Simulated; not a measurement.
# Pr2, r2SCAN: a self-consistent calculation at fixed positions

Program: an electronic-structure code (development build), plane waves with its own PAW datasets. The cell is a known structure type with other elements put in, then strained and with its atoms displaced. It was generated, and needn't be a real material.

## Input

Lengths are in Å, energies in eV and positions fractional. Keys for the starting density, mixing and convergence are left out.

```yaml
crystal:
  lattice:
    - [1.869848, 3.245407, -0.007622]
    - [-1.904468, 3.265394, 0.003829]
    - [-0.01848, -0.003534, 6.050502]
  atoms:
    - { symbol: Pr, position: [0.364074, 0.216594, 0.271621] }
    - { symbol: Pr, position: [0.770641, 0.642983, 0.720439] }
kpoints:
  mp_grid: { grid: [6, 6, 3], shift: [0.5, 0.0, 0.0] }
magnetization:
  spin_polarized: false
scf:
  occupations: { method: methfessel_paxton, width: 0.0365 }
  lower_state_search: standard
hamiltonian:
  pseudopotentials: { kind: paw }
  xc: r2scan
basis:
  ecutwfc: 500
```

## Result

- Free energy: -13894.0107 eV per cell, -6947.0053 eV per atom (its zero depends on the PAW datasets)
- Energy extrapolated to zero smearing: -13894.0112 eV per cell
- Valence electrons: 26
- k-points at the start of the run: 54
- Spin: not polarised

Electrons near each atom are the smooth valence density's integral over a sphere (radii in Å: Pr 1.40). The spheres may overlap, only waves up to 11 Å⁻¹ are summed, and the values aren't ionic charges.

| Atom | Electrons |
|---|---|
| Pr 1 | 10.40 |
| Pr 2 | 10.40 |

Long-wave Fourier components of the smooth valence density, as its integral over the cell times exp(-iG·r), in electrons:

| h k l | d, Å | Re | Im |
|---|---|---|---|
| 0 0 1 | 6.050 | -3.32 | -0.08 |
| 0 1 0 | 3.280 | -2.57 | -1.22 |
| 1 1 0 | 3.255 | -10.7 | -0.19 |
| 1 0 0 | 3.250 | -3.24 | 1.46 |
| 0 0 2 | 3.025 | -10.5 | -0.52 |
| 0 1 1 | 2.889 | -8.58 | -4.32 |
| 0 1 -1 | 2.878 | 9.45 | 4.18 |
| 1 0 -1 | 2.870 | 9.23 | -4.44 |
| 1 1 -1 | 2.868 | -3.64 | 0.03 |
| 1 1 1 | 2.865 | 6.52 | 0.28 |
| 1 0 1 | 2.856 | -8.47 | 3.56 |
| 0 1 2 | 2.229 | 3.02 | 1.61 |
| 1 0 -2 | 2.221 | -0.10 | 0.05 |
| 0 1 -2 | 2.219 | -0.47 | -0.19 |

This state isn't known to be the ground state.
